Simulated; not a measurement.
# Li4H4Rh, PBE0: a self-consistent calculation at fixed positions

Program: an electronic-structure code (development build), plane waves with its own PAW datasets. The cell is strained, with displaced atoms. It was generated, and needn't be a real material.

## Input

Lengths are in Å, energies in eV and positions fractional. Keys for the starting density, mixing and convergence are left out.

```yaml
crystal:
  lattice:
    - [0.053295, 0.078133, 4.136755]
    - [3.118565, -3.041691, 2.04924]
    - [3.053224, 3.029645, -1.967114]
  atoms:
    - { symbol: Li, position: [0.199073, 0.240609, 0.637782] }
    - { symbol: Li, position: [0.33915, 0.441067, 0.232788] }
    - { symbol: Li, position: [0.806663, 0.850085, 0.423969] }
    - { symbol: Li, position: [0.520463, 0.645383, 0.796819] }
    - { symbol: H, position: [0.268937, 0.74876, 0.410856] }
    - { symbol: H, position: [0.035768, 0.6534, 0.795549] }
    - { symbol: H, position: [0.723613, 0.22697, 0.598056] }
    - { symbol: H, position: [0.896763, 0.302897, 0.175526] }
    - { symbol: Rh, position: [0.09534, 0.98037, 0.054979] }
kpoints:
  mp_grid: { grid: [3, 3, 3], shift: [0, 0, 0] }
magnetization:
  spin_polarized: false
scf:
  occupations: { method: gaussian, width: 0.1142 }
hamiltonian:
  pseudopotentials: { kind: paw }
  xc: pbe0
basis:
  ecutwfc: 420
```

## Result

The hybrid ran on the mesh above. Its free energy and density were then corrected to a 5×4×4 mesh, by adding the change that a PBE run showed between the two meshes.

- Free energy: -7289.1266 eV per cell, -809.9030 eV per atom (its zero depends on the PAW datasets)
- Valence electrons: 33
- k-points at the start of the run: 14
- Spin: not polarised

Electrons near each atom are the smooth valence density's integral over a sphere (radii in Å: Li 1.40, H 0.66, Rh 1.40). The spheres may overlap, only waves up to 11 Å⁻¹ are summed, and the values aren't ionic charges.

| Atom | Electrons |
|---|---|
| Li 1 | 2.85 |
| Li 2 | 3.22 |
| Li 3 | 3.08 |
| Li 4 | 3.04 |
| H 5 | 0.70 |
| H 6 | 0.67 |
| H 7 | 0.63 |
| H 8 | 0.74 |
| Rh 9 | 16.45 |

Long-wave Fourier components of the smooth valence density, as its integral over the cell times exp(-iG·r), in electrons:

| h k l | d, Å | Re | Im |
|---|---|---|---|
| 0 1 0 | 4.365 | 10.9 | 2.12 |
| 0 0 1 | 4.344 | 9.40 | -3.97 |
| 1 0 0 | 3.493 | 9.31 | -8.01 |
| 1 1 0 | 3.477 | 10.5 | -4.14 |
| 1 0 -1 | 3.393 | 10.3 | -2.82 |
| 1 1 -1 | 3.370 | 9.45 | -2.32 |
| 0 1 1 | 3.085 | 8.48 | -2.31 |
| 0 1 -1 | 3.073 | 8.28 | 4.98 |
| 1 0 1 | 2.337 | 3.97 | -7.42 |
| 1 1 1 | 2.335 | 9.59 | -7.83 |
| 1 -1 0 | 2.317 | 9.67 | -2.41 |
| 1 2 0 | 2.303 | 5.60 | -1.71 |
| 1 -1 -1 | 2.290 | 5.71 | -3.40 |
| 1 2 -1 | 2.269 | 12.5 | -1.82 |

This state isn't known to be the ground state.
